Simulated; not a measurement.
# Ni2S4Ca4, LDA: a self-consistent calculation at fixed positions

Program: an electronic-structure code (development build), plane waves with its own PAW datasets. The cell is a known structure type with other elements put in, at an estimated volume. It was generated, and needn't be a real material.

## Input

Lengths are in Å, energies in eV and positions fractional. Keys for the starting density, mixing and convergence are left out.

```yaml
crystal:
  lattice:
    - [0.0, 0.0, 5.73094627]
    - [6.42934409, 0.0, 0.0]
    - [3.21467254, 5.85986726, -2.86547314]
  atoms:
    - { symbol: Ni, position: [0.25, 0.0, 0.0] }
    - { symbol: Ni, position: [0.75, 0.0, 0.0] }
    - { symbol: S, position: [0.8965, 0.2988, 0.793] }
    - { symbol: S, position: [0.1035, 0.7012, 0.207] }
    - { symbol: S, position: [0.6035, 0.0918, 0.207] }
    - { symbol: S, position: [0.3965, 0.9082, 0.793] }
    - { symbol: Ca, position: [0.1478, 0.1972, 0.2956] }
    - { symbol: Ca, position: [0.8522, 0.8028, 0.7044] }
    - { symbol: Ca, position: [0.3522, 0.4928, 0.7044] }
    - { symbol: Ca, position: [0.6478, 0.5072, 0.2956] }
kpoints:
  mp_grid: { grid: [4, 3, 3], shift: [0.5, 0.0, 0.5] }
magnetization:
  spin_polarized: false
scf:
  occupations: { method: fermi_dirac }
  lower_state_search: "off"
hamiltonian:
  pseudopotentials: { kind: paw }
  xc: lda
basis:
  ecutwfc: 420
```

## Result

- Free energy: -22127.8061 eV per cell, -2212.7806 eV per atom (its zero depends on the PAW datasets)
- Energy extrapolated to zero smearing: -22127.7848 eV per cell
- Valence electrons: 100
- k-points at the start of the run: 12
- Spin: not polarised

Electrons near each atom are the smooth valence density's integral over a sphere (radii in Å: Ni 1.38, S 1.32, Ca 1.40). The spheres may overlap, only waves up to 11 Å⁻¹ are summed, and the values aren't ionic charges.

| Atom | Electrons |
|---|---|
| Ni 1 | 18.02 |
| Ni 2 | 18.02 |
| S 3 | 5.40 |
| S 4 | 5.40 |
| S 5 | 5.40 |
| S 6 | 5.40 |
| Ca 7 | 8.43 |
| Ca 8 | 8.43 |
| Ca 9 | 8.43 |
| Ca 10 | 8.43 |

Long-wave Fourier components of the smooth valence density, as its integral over the cell times exp(-iG·r), in electrons:

| h k l | d, Å | Re | Im |
|---|---|---|---|
| 0 0 1 | 5.860 | 29.2 | 0.00 |
| 0 1 0 | 5.637 | 27.3 | 0.00 |
| 0 1 1 | 5.637 | 27.3 | 0.00 |
| 1 -1 0 | 3.455 | 7.87 | 0.00 |
| 1 -1 -2 | 3.455 | -7.86 | 0.00 |
| 1 1 1 | 3.455 | -7.87 | 0.00 |
| 1 1 -1 | 3.455 | 7.86 | 0.00 |
| 0 1 -1 | 3.339 | 39.8 | 0.00 |
| 0 1 2 | 3.339 | 39.8 | 0.00 |
| 0 2 1 | 3.215 | 10.0 | 0.00 |
| 0 0 2 | 2.930 | -0.29 | 0.00 |
| 2 0 -1 | 2.865 | 4.56 | 0.00 |
| 0 2 0 | 2.818 | 26.7 | 0.00 |
| 0 2 2 | 2.818 | 26.7 | 0.00 |

This state isn't known to be the ground state.
